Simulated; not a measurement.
# Si4Zr4B4, r2SCAN: a self-consistent calculation at fixed positions

Program: an electronic-structure code (development build), plane waves with its own PAW datasets. The cell is a known structure type with other elements put in, at an estimated volume. It was generated, and needn't be a real material.

## Input

Lengths are in Å, energies in eV and positions fractional. Keys for the starting density, mixing and convergence are left out.

```yaml
crystal:
  lattice:
    - [6.066072, 0.0, 0.0]
    - [0.0, 3.596665, 0.0]
    - [0.0, 0.0, 6.952502]
  atoms:
    - { symbol: Si, position: [0.7573, 0.25, 0.6223] }
    - { symbol: Si, position: [0.7427, 0.75, 0.1223] }
    - { symbol: Si, position: [0.2573, 0.25, 0.8777] }
    - { symbol: Si, position: [0.2427, 0.75, 0.3777] }
    - { symbol: Zr, position: [0.0257, 0.25, 0.1779] }
    - { symbol: Zr, position: [0.4743, 0.75, 0.6779] }
    - { symbol: Zr, position: [0.5257, 0.25, 0.3221] }
    - { symbol: Zr, position: [0.9743, 0.75, 0.8221] }
    - { symbol: B, position: [0.1448, 0.25, 0.5631] }
    - { symbol: B, position: [0.3552, 0.75, 0.0631] }
    - { symbol: B, position: [0.6448, 0.25, 0.9369] }
    - { symbol: B, position: [0.8552, 0.75, 0.4369] }
kpoints:
  mp_grid: { grid: [3, 5, 3], shift: [0.0, 0.0, 0.0] }
magnetization:
  spin_polarized: false
scf:
  occupations: { method: fermi_dirac }
  lower_state_search: "off"
hamiltonian:
  pseudopotentials: { kind: paw }
  xc: r2scan
basis:
  ecutwfc: 500
```

## Result

- Free energy: -19961.3574 eV per cell, -1663.4464 eV per atom (its zero depends on the PAW datasets)
- Energy extrapolated to zero smearing: -19961.2823 eV per cell
- Valence electrons: 76
- k-points at the start of the run: 12
- Spin: not polarised

Electrons near each atom are the smooth valence density's integral over a sphere (radii in Å: Si 1.40, Zr 1.40, B 1.15). The spheres may overlap, only waves up to 11 Å⁻¹ are summed, and the values aren't ionic charges.

| Atom | Electrons |
|---|---|
| Si 1 | 4.03 |
| Si 2 | 4.03 |
| Si 3 | 4.03 |
| Si 4 | 4.03 |
| Zr 5 | 10.52 |
| Zr 6 | 10.52 |
| Zr 7 | 10.52 |
| Zr 8 | 10.52 |
| B 9 | 2.64 |
| B 10 | 2.64 |
| B 11 | 2.64 |
| B 12 | 2.64 |

Long-wave Fourier components of the smooth valence density, as its integral over the cell times exp(-iG·r), in electrons:

| h k l | d, Å | Re | Im |
|---|---|---|---|
| 1 0 1 | 4.571 | 9.94 | 0.00 |
| 1 0 -1 | 4.571 | 9.94 | 0.00 |
| 0 0 2 | 3.476 | -12.5 | 0.00 |
| 0 1 1 | 3.195 | -17.2 | 0.00 |
| 0 1 -1 | 3.195 | 17.2 | 0.00 |
| 2 0 0 | 3.033 | 17.1 | 0.00 |
| 1 0 2 | 3.016 | -1.68 | 0.00 |
| 1 0 -2 | 3.016 | 1.68 | 0.00 |
| 1 1 1 | 2.826 | -0.66 | 0.00 |
| 1 1 -1 | 2.826 | -0.66 | 0.00 |
| 1 -1 1 | 2.826 | 0.66 | 0.00 |
| 1 -1 -1 | 2.826 | 0.66 | 0.00 |
| 2 0 1 | 2.780 | -4.60 | 0.00 |
| 2 0 -1 | 2.780 | 4.60 | 0.00 |

This state isn't known to be the ground state.
